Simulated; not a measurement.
# I2O6Li2, r2SCAN: a self-consistent calculation at fixed positions

Program: an electronic-structure code (development build), plane waves with its own PAW datasets. The cell is a slab in vacuum. It was generated, and needn't be a real material.

## Input

Lengths are in Å, energies in eV and positions fractional. Keys for the starting density, mixing and convergence are left out.

```yaml
crystal:
  lattice:
    - [5.169367, 0.0, 0.0]
    - [0.210597, 5.296684, 0.0]
    - [0.0, 0.0, 14.120411]
  atoms:
    - { symbol: I, position: [0.225482, 0.67853, 0.275713] }
    - { symbol: I, position: [0.739196, 0.701066, 0.05253] }
    - { symbol: O, position: [0.956103, 0.406585, 0.057407] }
    - { symbol: O, position: [0.534585, 0.573342, 0.167348] }
    - { symbol: O, position: [0.021234, 0.389727, 0.295971] }
    - { symbol: O, position: [0.492935, 0.104327, 0.28176] }
    - { symbol: O, position: [0.984773, 0.875856, 0.159747] }
    - { symbol: O, position: [0.528056, 0.082298, 0.055946] }
    - { symbol: Li, position: [0.260704, 0.161256, 0.162814] }
    - { symbol: Li, position: [0.766303, 0.234311, 0.165045] }
kpoints:
  mp_grid: { grid: [4, 4, 1], shift: [0.0, 0.0, 0.0] }
magnetization:
  spin_polarized: false
scf:
  occupations: { method: fermi_dirac }
  lower_state_search: "off"
hamiltonian:
  pseudopotentials: { kind: paw }
  xc: r2scan
basis:
  ecutwfc: 500
```

## Result

- Free energy: -18862.9696 eV per cell, -1886.2970 eV per atom (its zero depends on the PAW datasets)
- Energy extrapolated to zero smearing: -18862.8495 eV per cell
- Valence electrons: 76
- k-points at the start of the run: 10
- Spin: not polarised

Electrons near each atom are the smooth valence density's integral over a sphere (radii in Å: I 1.40, O 0.95, Li 1.40). The spheres may overlap, only waves up to 11 Å⁻¹ are summed, and the values aren't ionic charges.

| Atom | Electrons |
|---|---|
| I 1 | 14.89 |
| I 2 | 15.11 |
| O 3 | 5.63 |
| O 4 | 5.55 |
| O 5 | 5.52 |
| O 6 | 5.34 |
| O 7 | 5.51 |
| O 8 | 5.45 |
| Li 9 | 2.92 |
| Li 10 | 3.06 |

Long-wave Fourier components of the smooth valence density, as the integral over the cell of the density times exp(-iG·r), in electrons:

| h k l | d, Å | Re | Im |
|---|---|---|---|
| 0 0 1 | 14.120 | 30.3 | -52.3 |
| 0 0 2 | 7.060 | -11.5 | -21.2 |
| 0 1 0 | 5.297 | -9.03 | 14.3 |
| 1 0 0 | 5.165 | 0.94 | 3.38 |
| 0 1 1 | 4.959 | 7.06 | 13.7 |
| 0 1 -1 | 4.959 | -10.8 | 0.98 |
| 1 0 1 | 4.851 | -8.62 | 16.4 |
| 1 0 -1 | 4.851 | 5.64 | 19.2 |
| 0 0 3 | 4.707 | 10.5 | -1.76 |
| 0 1 2 | 4.237 | 7.09 | -1.23 |
| 0 1 -2 | 4.237 | -3.00 | -0.08 |
| 1 0 2 | 4.169 | 13.0 | 24.4 |
| 1 0 -2 | 4.169 | -16.4 | 21.3 |
| 1 1 0 | 3.774 | -9.52 | 1.68 |

This state isn't known to be the ground state.
